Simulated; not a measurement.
# ScO2Cu, r2SCAN +U: a self-consistent calculation at fixed positions

Program: an electronic-structure code (development build), plane waves with its own PAW datasets. The cell is strained, with displaced atoms. It was generated, and needn't be a real material.

## Input

Lengths are in Å, energies in eV and positions fractional. Keys for the starting density, mixing and convergence are left out.

```yaml
crystal:
  lattice:
    - [1.616547, 2.767154, 0.029325]
    - [-1.668816, 2.797331, -0.031135]
    - [-1.544287, 0.940648, 5.678371]
  atoms:
    - { symbol: Sc, position: [0.431324, 0.998064, 0.497286] }
    - { symbol: O, position: [0.144241, 0.785877, 0.333429] }
    - { symbol: O, position: [0.972296, 0.170779, 0.721626] }
    - { symbol: Cu, position: [0.956212, 0.905938, 0.043466] }
kpoints:
  mp_grid: { grid: [6, 7, 3], shift: [0.0, 0.5, 0.0] }
magnetization:
  spin_polarized: true
scf:
  occupations: { method: fermi_dirac }
hamiltonian:
  pseudopotentials: { kind: paw }
  xc: r2scan
  hubbard:
    projectors: all-electron-ortho-atomic
    sites: [{ species: Cu, l: d, u_eff: 2.67 }]
basis:
  ecutwfc: 500
```

## Result

- Free energy: -9912.4001 eV per cell, -2478.1000 eV per atom (its zero depends on the PAW datasets)
- Energy extrapolated to zero smearing: -9912.4001 eV per cell
- Valence electrons: 42
- k-points at the start of the run: 64
- Spin: collinear, with every site's spin moment under 0.01 μB

Electrons near each atom are the smooth valence density's integral over a sphere (radii in Å: Sc 1.40, O 0.95, Cu 1.40). The spheres may overlap, only waves up to 11 Å⁻¹ are summed, and the values aren't ionic charges.

| Atom | Electrons |
|---|---|
| Sc 1 | 10.29 |
| O 2 | 5.92 |
| O 3 | 5.71 |
| Cu 4 | 19.18 |

Eigenvalues of the Hubbard occupation matrices (spin up; spin down):

- Cu 4 3d: 0.88 0.99 0.99 1.00 1.00; 0.88 0.99 0.99 1.00 1.00

Long-wave Fourier components of the smooth valence density, as its integral over the cell times exp(-iG·r), in electrons:

| h k l | d, Å | Re | Im |
|---|---|---|---|
| 0 0 1 | 5.706 | 3.98 | -4.11 |
| 0 0 2 | 2.853 | 11.9 | -4.98 |
| 0 1 1 | 2.797 | 14.0 | 3.96 |
| 1 0 0 | 2.782 | 15.1 | -1.36 |
| 1 1 0 | 2.746 | 10.3 | 6.59 |
| 0 1 0 | 2.731 | 20.4 | 8.25 |
| 1 1 1 | 2.646 | 18.7 | 9.10 |
| 1 0 -1 | 2.641 | 18.3 | 9.11 |
| 1 0 1 | 2.381 | 12.5 | 5.24 |
| 0 1 2 | 2.338 | 11.4 | 2.11 |
| 1 1 -1 | 2.333 | 3.57 | 14.0 |
| 0 1 -1 | 2.226 | -3.43 | 7.35 |
| 1 1 2 | 2.159 | 1.89 | 5.44 |
| 1 0 -2 | 2.137 | -2.51 | 7.31 |

This state isn't known to be the ground state.
